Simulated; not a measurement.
# Nb6Pt2, a composed functional: a self-consistent calculation at fixed positions

Program: an electronic-structure code (development build), plane waves with its own PAW datasets. The cell matches entry 1523069 of the Crystallography Open Database, at 0.987 times its volume per atom.

## Input

Lengths are in Å, energies in eV and positions fractional. Keys for the starting density, mixing and convergence are left out.

```yaml
crystal:
  lattice:
    - [5.117406, 0.0, 0.0]
    - [0.0, 5.117406, 0.0]
    - [0.0, 0.0, 5.117406]
  atoms:
    - { symbol: Nb, position: [0.25, 0.0, 0.5] }
    - { symbol: Nb, position: [0.5, 0.75, 0.0] }
    - { symbol: Nb, position: [0.75, 0.0, 0.5] }
    - { symbol: Nb, position: [0.5, 0.25, 0.0] }
    - { symbol: Nb, position: [0.0, 0.5, 0.75] }
    - { symbol: Nb, position: [0.0, 0.5, 0.25] }
    - { symbol: Pt, position: [0.0, 0.0, 0.0] }
    - { symbol: Pt, position: [0.5, 0.5, 0.5] }
kpoints:
  mp_grid: { grid: [2, 2, 2], shift: [0, 0, 0] }
magnetization:
  spin_polarized: false
scf:
  occupations: { method: fermi_dirac, width: 0.0143 }
hamiltonian:
  pseudopotentials: { kind: paw }
  xc: { exchange: pbesol, correlation: pbesol, exx: { coeff: 0.061 } }
basis:
  ecutwfc: 420
```

## Result

The hybrid ran on the mesh above. Its free energy and density were then corrected to a 4×4×4 mesh, by adding the change that a PBEsol run showed between the two meshes.

- Free energy: -51788.1419 eV per cell, -6473.5177 eV per atom (its zero depends on the PAW datasets)
- Valence electrons: 114
- k-points at the start of the run: 4
- Spin: not polarised

Electrons near each atom are the smooth valence density's integral over a sphere (radii in Å: Nb 1.40, Pt 1.40). The spheres may overlap, only waves up to 11 Å⁻¹ are summed, and the values aren't ionic charges.

| Atom | Electrons |
|---|---|
| Nb 1 | 11.56 |
| Nb 2 | 11.56 |
| Nb 3 | 11.56 |
| Nb 4 | 11.56 |
| Nb 5 | 11.56 |
| Nb 6 | 11.56 |
| Pt 7 | 17.22 |
| Pt 8 | 17.22 |

Long-wave Fourier components of the smooth valence density, as its integral over the cell times exp(-iG·r), in electrons:

| h k l | d, Å | Re | Im |
|---|---|---|---|
| 0 1 1 | 3.619 | 8.82 | 0.00 |
| 0 1 -1 | 3.619 | 8.82 | 0.00 |
| 1 0 1 | 3.619 | 8.82 | 0.00 |
| 1 0 -1 | 3.619 | 8.82 | 0.00 |
| 1 1 0 | 3.619 | 8.82 | 0.00 |
| 1 -1 0 | 3.619 | 8.82 | 0.00 |
| 0 0 2 | 2.559 | 29.7 | 0.00 |
| 0 2 0 | 2.559 | 29.7 | 0.00 |
| 2 0 0 | 2.559 | 29.7 | 0.00 |
| 0 1 2 | 2.289 | 18.7 | 0.00 |
| 0 1 -2 | 2.289 | 18.7 | 0.00 |
| 0 2 1 | 2.289 | -18.7 | 0.00 |
| 0 2 -1 | 2.289 | -18.7 | 0.00 |
| 1 0 2 | 2.289 | -18.7 | 0.00 |

This state isn't known to be the ground state.
